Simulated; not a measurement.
# O8ClBrK2, a composed functional: a self-consistent calculation at fixed positions

Program: an electronic-structure code (development build), plane waves with its own PAW datasets. The cell is a crystal's, with a point defect. It was generated, and needn't be a real material.

## Input

Lengths are in Å, energies in eV and positions fractional. Keys for the starting density, mixing and convergence are left out.

```yaml
crystal:
  lattice:
    - [-0.157233, 5.567695, -0.055144]
    - [5.816511, -0.157233, 0.071754]
    - [2.73718, 2.776288, -7.267307]
  atoms:
    - { symbol: O, position: [0.66823, 0.452159, 0.115941] }
    - { symbol: O, position: [0.191318, 0.450814, 0.630839] }
    - { symbol: O, position: [0.224054, 0.448299, 0.113336] }
    - { symbol: O, position: [0.17826, 0.929577, 0.620735] }
    - { symbol: O, position: [0.072938, 0.809358, 0.385888] }
    - { symbol: O, position: [0.564573, 0.791385, 0.878733] }
    - { symbol: O, position: [0.561357, 0.810433, 0.364529] }
    - { symbol: O, position: [0.577608, 0.335308, 0.878659] }
    - { symbol: Cl, position: [0.492522, 0.518168, 0.995204] }
    - { symbol: Br, position: [0.263659, 0.763491, 0.484536] }
    - { symbol: K, position: [0.000768, 0.987277, 0.00434] }
    - { symbol: K, position: [0.733952, 0.253531, 0.508087] }
kpoints:
  mp_grid: { grid: [4, 4, 3], shift: [0.0, 0.0, 0.5] }
magnetization:
  spin_polarized: false
scf:
  occupations: { method: fermi_dirac, width: 0.1392 }
  lower_state_search: "off"
hamiltonian:
  pseudopotentials: { kind: paw }
  xc: { exchange: r2scan, correlation: pbe }
total_charge: 1
basis:
  ecutwfc: 500
```

## Result

- Free energy: -11493.4979 eV per cell, -957.7915 eV per atom (its zero depends on the PAW datasets)
- Energy extrapolated to zero smearing: -11493.3011 eV per cell
- Valence electrons: 79
- k-points at the start of the run: 26
- Spin: not polarised

Electrons near each atom are the smooth valence density's integral over a sphere (radii in Å: O 0.95, Cl 1.28, Br 1.40, K 1.40). The spheres may overlap, only waves up to 11 Å⁻¹ are summed, and the values aren't ionic charges.

| Atom | Electrons |
|---|---|
| O 1 | 5.65 |
| O 2 | 5.53 |
| O 3 | 5.93 |
| O 4 | 5.67 |
| O 5 | 5.88 |
| O 6 | 5.76 |
| O 7 | 5.80 |
| O 8 | 5.59 |
| Cl 9 | 9.15 |
| Br 10 | 9.54 |
| K 11 | 7.77 |
| K 12 | 7.77 |

Long-wave Fourier components of the smooth valence density, as its integral over the cell times exp(-iG·r), in electrons:

| h k l | d, Å | Re | Im |
|---|---|---|---|
| 0 0 1 | 7.273 | 0.98 | 0.30 |
| 0 1 0 | 5.440 | -5.88 | 6.99 |
| 0 1 1 | 5.350 | -5.02 | -4.15 |
| 1 0 1 | 5.227 | -6.10 | 5.58 |
| 1 0 0 | 5.162 | -6.52 | -4.20 |
| 1 -1 0 | 4.132 | 2.75 | -0.70 |
| 1 1 1 | 3.911 | 1.48 | -0.03 |
| 0 1 -1 | 3.767 | -13.1 | -7.39 |
| 1 0 2 | 3.689 | -10.4 | -9.79 |
| 0 1 2 | 3.679 | -11.7 | 9.36 |
| 1 -1 1 | 3.641 | 21.3 | 1.05 |
| 0 0 2 | 3.636 | 20.3 | -0.10 |
| 1 0 -1 | 3.621 | -10.2 | 8.35 |
| 1 -1 -1 | 3.545 | 20.2 | 2.08 |

This state isn't known to be the ground state.
